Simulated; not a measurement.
# Zr2Pd, PBE: a self-consistent calculation at fixed positions

Program: an electronic-structure code (development build), plane waves with its own PAW datasets. The cell matches entry 1522408 of the Crystallography Open Database, at 0.973 times its volume per atom.

## Input

Lengths are in Å, energies in eV and positions fractional. Keys for the starting density, mixing and convergence are left out.

```yaml
crystal:
  lattice:
    - [0.0, 3.278631, 0.0]
    - [3.278631, 0.0, 0.0]
    - [1.639316, 1.639316, -5.396572]
  atoms:
    - { symbol: Zr, position: [0.3446, 0.3446, 0.3108] }
    - { symbol: Zr, position: [0.6554, 0.6554, 0.6892] }
    - { symbol: Pd, position: [0.0, 0.0, 0.0] }
kpoints:
  mp_grid: { grid: [6, 6, 4], shift: [0.5, 0.5, 0.0] }
magnetization:
  spin_polarized: false
scf:
  occupations: { method: fermi_dirac }
  lower_state_search: "off"
hamiltonian:
  pseudopotentials: { kind: paw }
  xc: pbe
basis:
  ecutwfc: 420
```

## Result

- Free energy: -15341.9819 eV per cell, -5113.9940 eV per atom (its zero depends on the PAW datasets)
- Energy extrapolated to zero smearing: -15341.9485 eV per cell
- Valence electrons: 42
- k-points at the start of the run: 45
- Spin: not polarised

Electrons near each atom are the smooth valence density's integral over a sphere (radii in Å: Zr 1.40, Pd 1.40). The spheres may overlap, only waves up to 11 Å⁻¹ are summed, and the values aren't ionic charges.

| Atom | Electrons |
|---|---|
| Zr 1 | 10.10 |
| Zr 2 | 10.10 |
| Pd 3 | 17.45 |

Long-wave Fourier components of the smooth valence density, as its integral over the cell times exp(-iG·r), in electrons:

| h k l | d, Å | Re | Im |
|---|---|---|---|
| 0 0 1 | 5.397 | 8.52 | 0.00 |
| 0 1 0 | 3.137 | 5.12 | 0.00 |
| 1 0 0 | 3.137 | 5.12 | 0.00 |
| 0 1 1 | 3.137 | 5.12 | 0.00 |
| 1 0 1 | 3.137 | 5.12 | 0.00 |
| 0 0 2 | 2.698 | 3.22 | 0.00 |
| 0 1 -1 | 2.423 | 18.1 | 0.00 |
| 1 0 -1 | 2.423 | 18.1 | 0.00 |
| 0 1 2 | 2.423 | 18.1 | 0.00 |
| 1 0 2 | 2.423 | 18.1 | 0.00 |
| 1 1 1 | 2.318 | 17.2 | 0.00 |
| 1 -1 0 | 2.318 | 17.2 | 0.00 |
| 1 1 0 | 2.130 | 5.44 | 0.00 |
| 1 1 2 | 2.130 | 5.44 | 0.00 |

This state isn't known to be the ground state.
